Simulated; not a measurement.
# GdBi2F4Br, PBE: a self-consistent calculation at fixed positions

Program: an electronic-structure code (development build), plane waves with its own PAW datasets. The cell is a slab in vacuum. It was generated, and needn't be a real material.

## Input

Lengths are in Å, energies in eV and positions fractional. Keys for the starting density, mixing and convergence are left out.

```yaml
crystal:
  lattice:
    - [3.884274, 0.0, 0.0]
    - [0.307783, 11.861868, 0.0]
    - [0.0, 0.0, 18.95067478]
  atoms:
    - { symbol: Gd, position: [0.983417, 0.898822, 0.49886837] }
    - { symbol: Bi, position: [0.495179, 0.631352, 0.48888219] }
    - { symbol: Bi, position: [0.486866, 0.164414, 0.50599944] }
    - { symbol: F, position: [0.492632, 0.803282, 0.44853284] }
    - { symbol: F, position: [0.990967, 0.698193, 0.52544159] }
    - { symbol: F, position: [0.494372, 0.994479, 0.55146716] }
    - { symbol: F, position: [0.990089, 0.09529, 0.47086498] }
    - { symbol: Br, position: [0.999876, 0.395973, 0.5001247] }
kpoints:
  mp_grid: { grid: [5, 2, 1], shift: [0.0, 0.0, 0.0] }
magnetization:
  spin_polarized: true
scf:
  occupations: { method: fermi_dirac }
hamiltonian:
  pseudopotentials: { kind: paw }
  xc: pbe
efield:
  axis: 3
  dipole_correction: true
  amplitude: 0.042
basis:
  ecutwfc: 420
```

## Result

- Free energy: -40143.3867 eV per cell, -5017.9233 eV per atom (its zero depends on the PAW datasets)
- Energy extrapolated to zero smearing: -40143.2339 eV per cell
- Valence electrons: 83
- k-points at the start of the run: 6
- Spin: collinear
- Total spin moment of the cell: about 7.6 μB

Electrons near each atom are the smooth valence density's integral over a sphere (radii in Å: Gd 1.40, Bi 1.40, F 0.96, Br 1.40). The spheres may overlap, only waves up to 11 Å⁻¹ are summed, and the values aren't ionic charges. The spin moments are the program's own, from other spheres that don't overlap.

| Atom | Electrons | Spin moment, μB |
|---|---|---|
| Gd 1 | 15.69 | 6.47 |
| Bi 2 | 12.75 | 0.04 |
| Bi 3 | 12.75 | 0.05 |
| F 4 | 6.73 | 0.01 |
| F 5 | 6.74 | 0.02 |
| F 6 | 6.72 | 0.01 |
| F 7 | 6.75 | 0.02 |
| Br 8 | 5.99 | 0.01 |

Long-wave Fourier components of the smooth valence density, as its integral over the cell times exp(-iG·r), in electrons:

| h k l | d, Å | Re | Im |
|---|---|---|---|
| 0 0 1 | 18.951 | -80.7 | -0.76 |
| 0 1 0 | 11.862 | 18.6 | 13.6 |
| 0 1 1 | 10.055 | -16.4 | -12.2 |
| 0 1 -1 | 10.055 | -19.4 | -14.0 |
| 0 0 2 | 9.475 | 74.2 | 1.42 |
| 0 1 2 | 7.403 | 13.4 | 10.2 |
| 0 1 -2 | 7.403 | 18.7 | 13.4 |
| 0 0 3 | 6.317 | -64.7 | -1.91 |
| 0 2 0 | 5.931 | -2.35 | -8.87 |
| 0 2 1 | 5.660 | 2.66 | 11.0 |
| 0 2 -1 | 5.660 | 2.04 | 6.54 |
| 0 1 3 | 5.576 | -10.1 | -7.89 |
| 0 1 -3 | 5.576 | -16.6 | -11.7 |
| 0 2 2 | 5.027 | -2.89 | -12.5 |

This state isn't known to be the ground state.
